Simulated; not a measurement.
# Li4Co2S8Sn2, r2SCAN: a self-consistent calculation at fixed positions

Program: an electronic-structure code (development build), plane waves with its own PAW datasets. The cell is a crystal's, with a point defect. It was generated, and needn't be a real material.

## Input

Lengths are in Å, energies in eV and positions fractional. Keys for the starting density, mixing and convergence are left out.

```yaml
crystal:
  lattice:
    - [6.543687, 0.001433, -0.135999]
    - [0.001518, 6.878565, -0.055514]
    - [-0.168531, -0.065611, 8.214755]
  atoms:
    - { symbol: Li, position: [0.289628, 0.167756, 0.473272] }
    - { symbol: Li, position: [0.751343, 0.821286, 0.941389] }
    - { symbol: Li, position: [0.299219, 0.667141, 0.197401] }
    - { symbol: Li, position: [0.809914, 0.317891, 0.678579] }
    - { symbol: Co, position: [0.789037, 0.340281, 0.198382] }
    - { symbol: Co, position: [0.313997, 0.673196, 0.699495] }
    - { symbol: S, position: [0.32484, 0.158832, 0.973846] }
    - { symbol: Sn, position: [0.78925, 0.857154, 0.443569] }
    - { symbol: S, position: [0.421532, 0.310865, 0.204821] }
    - { symbol: Sn, position: [0.931365, 0.65598, 0.692211] }
    - { symbol: S, position: [0.960311, 0.185888, 0.936929] }
    - { symbol: S, position: [0.399691, 0.808966, 0.496771] }
    - { symbol: S, position: [0.409559, 0.830382, 0.922943] }
    - { symbol: S, position: [0.924188, 0.166983, 0.478316] }
    - { symbol: S, position: [0.46758, 0.3354, 0.722122] }
    - { symbol: S, position: [0.912746, 0.664031, 0.192666] }
kpoints:
  mp_grid: { grid: [3, 3, 3], shift: [0.5, 0.5, 0.0] }
magnetization:
  spin_polarized: false
scf:
  occupations: { method: fermi_dirac }
  lower_state_search: "off"
hamiltonian:
  pseudopotentials: { kind: paw }
  xc: r2scan
basis:
  ecutwfc: 500
```

## Result

- Free energy: -30409.6610 eV per cell, -1900.6038 eV per atom (its zero depends on the PAW datasets)
- Energy extrapolated to zero smearing: -30409.4436 eV per cell
- Valence electrons: 122
- k-points at the start of the run: 14
- Spin: not polarised

Electrons near each atom are the smooth valence density's integral over a sphere (radii in Å: Li 1.40, Co 1.39, S 1.32, Sn 1.40). The spheres may overlap, only waves up to 11 Å⁻¹ are summed, and the values aren't ionic charges.

| Atom | Electrons |
|---|---|
| Li 1 | 2.66 |
| Li 2 | 2.79 |
| Li 3 | 2.51 |
| Li 4 | 3.32 |
| Co 5 | 16.07 |
| Co 6 | 16.88 |
| S 7 | 5.10 |
| Sn 8 | 12.32 |
| S 9 | 5.27 |
| Sn 10 | 12.31 |
| S 11 | 5.11 |
| S 12 | 5.47 |
| S 13 | 5.34 |
| S 14 | 5.41 |
| S 15 | 5.15 |
| S 16 | 5.26 |

Long-wave Fourier components of the smooth valence density, as its integral over the cell times exp(-iG·r), in electrons:

| h k l | d, Å | Re | Im |
|---|---|---|---|
| 0 0 1 | 8.209 | -10.1 | 7.77 |
| 0 1 0 | 6.878 | -10.7 | 11.5 |
| 1 0 0 | 6.540 | 5.03 | 10.3 |
| 0 1 -1 | 5.314 | 20.6 | -14.1 |
| 0 1 1 | 5.231 | -28.1 | -21.1 |
| 1 0 -1 | 5.221 | -27.6 | 0.07 |
| 1 0 1 | 5.015 | 20.0 | -7.92 |
| 1 -1 0 | 4.739 | -13.7 | 0.49 |
| 1 1 0 | 4.739 | 9.47 | -0.46 |
| 1 1 -1 | 4.179 | 7.86 | -12.7 |
| 1 -1 -1 | 4.138 | 1.58 | -5.83 |
| 0 0 2 | 4.104 | -15.9 | -15.8 |
| 1 -1 1 | 4.071 | -13.2 | -9.72 |
| 1 1 1 | 4.033 | -6.48 | -8.24 |

This state isn't known to be the ground state.
